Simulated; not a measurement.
# F12Cd2Ag, r2SCAN: a self-consistent calculation at fixed positions

Program: an electronic-structure code (development build), plane waves with its own PAW datasets. The cell is a known structure type with other elements put in, then strained and with its atoms displaced. It was generated, and needn't be a real material.

## Input

Lengths are in Å, energies in eV and positions fractional. Keys for the starting density, mixing and convergence are left out.

```yaml
crystal:
  lattice:
    - [5.124887, -0.00954, 0.007629]
    - [2.299532, 4.9481, 0.008879]
    - [0.172284, 2.252771, 8.505242]
  atoms:
    - { symbol: F, position: [0.323488, 0.258408, 0.212839] }
    - { symbol: F, position: [0.670116, 0.768744, 0.775729] }
    - { symbol: F, position: [0.134567, 0.798625, 0.274358] }
    - { symbol: F, position: [0.867694, 0.208881, 0.715152] }
    - { symbol: F, position: [0.698446, 0.793949, 0.119932] }
    - { symbol: F, position: [0.313522, 0.232028, 0.874242] }
    - { symbol: F, position: [0.759617, 0.208635, 0.365499] }
    - { symbol: F, position: [0.220027, 0.744276, 0.620129] }
    - { symbol: Cd, position: [0.718204, 0.030223, 0.228979] }
    - { symbol: Cd, position: [0.283358, 0.975122, 0.762892] }
    - { symbol: F, position: [0.695093, 0.759811, 0.413024] }
    - { symbol: F, position: [0.330221, 0.22738, 0.568959] }
    - { symbol: F, position: [0.778246, 0.273635, 0.038095] }
    - { symbol: F, position: [0.193431, 0.802267, 0.932537] }
    - { symbol: Ag, position: [0.499434, 0.493358, 0.503825] }
kpoints:
  mp_grid: { grid: [4, 4, 2], shift: [0.0, 0.0, 0.5] }
magnetization:
  spin_polarized: false
scf:
  occupations: { method: methfessel_paxton, width: 0.067 }
  lower_state_search: "off"
hamiltonian:
  pseudopotentials: { kind: paw }
  xc: r2scan
basis:
  ecutwfc: 500
```

## Result

- Free energy: -33834.1070 eV per cell, -2255.6071 eV per atom (its zero depends on the PAW datasets)
- Energy extrapolated to zero smearing: -33834.1044 eV per cell
- Valence electrons: 143
- k-points at the start of the run: 16
- Spin: not polarised

Electrons near each atom are the smooth valence density's integral over a sphere (radii in Å: F 0.96, Cd 1.40, Ag 1.40). The spheres may overlap, only waves up to 11 Å⁻¹ are summed, and the values aren't ionic charges.

| Atom | Electrons |
|---|---|
| F 1 | 6.63 |
| F 2 | 6.67 |
| F 3 | 6.63 |
| F 4 | 6.63 |
| F 5 | 6.65 |
| F 6 | 6.59 |
| F 7 | 6.77 |
| F 8 | 6.68 |
| Cd 9 | 20.20 |
| Cd 10 | 20.11 |
| F 11 | 6.70 |
| F 12 | 6.72 |
| F 13 | 6.56 |
| F 14 | 6.72 |
| Ag 15 | 17.99 |

Long-wave Fourier components of the smooth valence density, as its integral over the cell times exp(-iG·r), in electrons:

| h k l | d, Å | Re | Im |
|---|---|---|---|
| 0 0 1 | 8.502 | -12.3 | 0.81 |
| 0 1 0 | 4.786 | 27.0 | -1.56 |
| 0 1 1 | 4.722 | 14.7 | -0.83 |
| 1 0 0 | 4.632 | -24.1 | 0.73 |
| 1 1 0 | 4.398 | 14.3 | 3.82 |
| 0 0 2 | 4.251 | -22.3 | -1.30 |
| 1 0 -1 | 4.234 | -21.8 | 1.48 |
| 1 1 1 | 4.168 | 23.1 | -1.96 |
| 1 0 1 | 3.919 | 49.9 | 1.11 |
| 0 1 -1 | 3.776 | 21.2 | -0.35 |
| 1 1 -1 | 3.689 | -49.5 | -2.74 |
| 0 1 2 | 3.683 | -47.9 | 0.05 |
| 1 1 2 | 3.313 | 22.2 | -0.06 |
| 1 0 -2 | 3.286 | -12.7 | -0.57 |

This state isn't known to be the ground state.
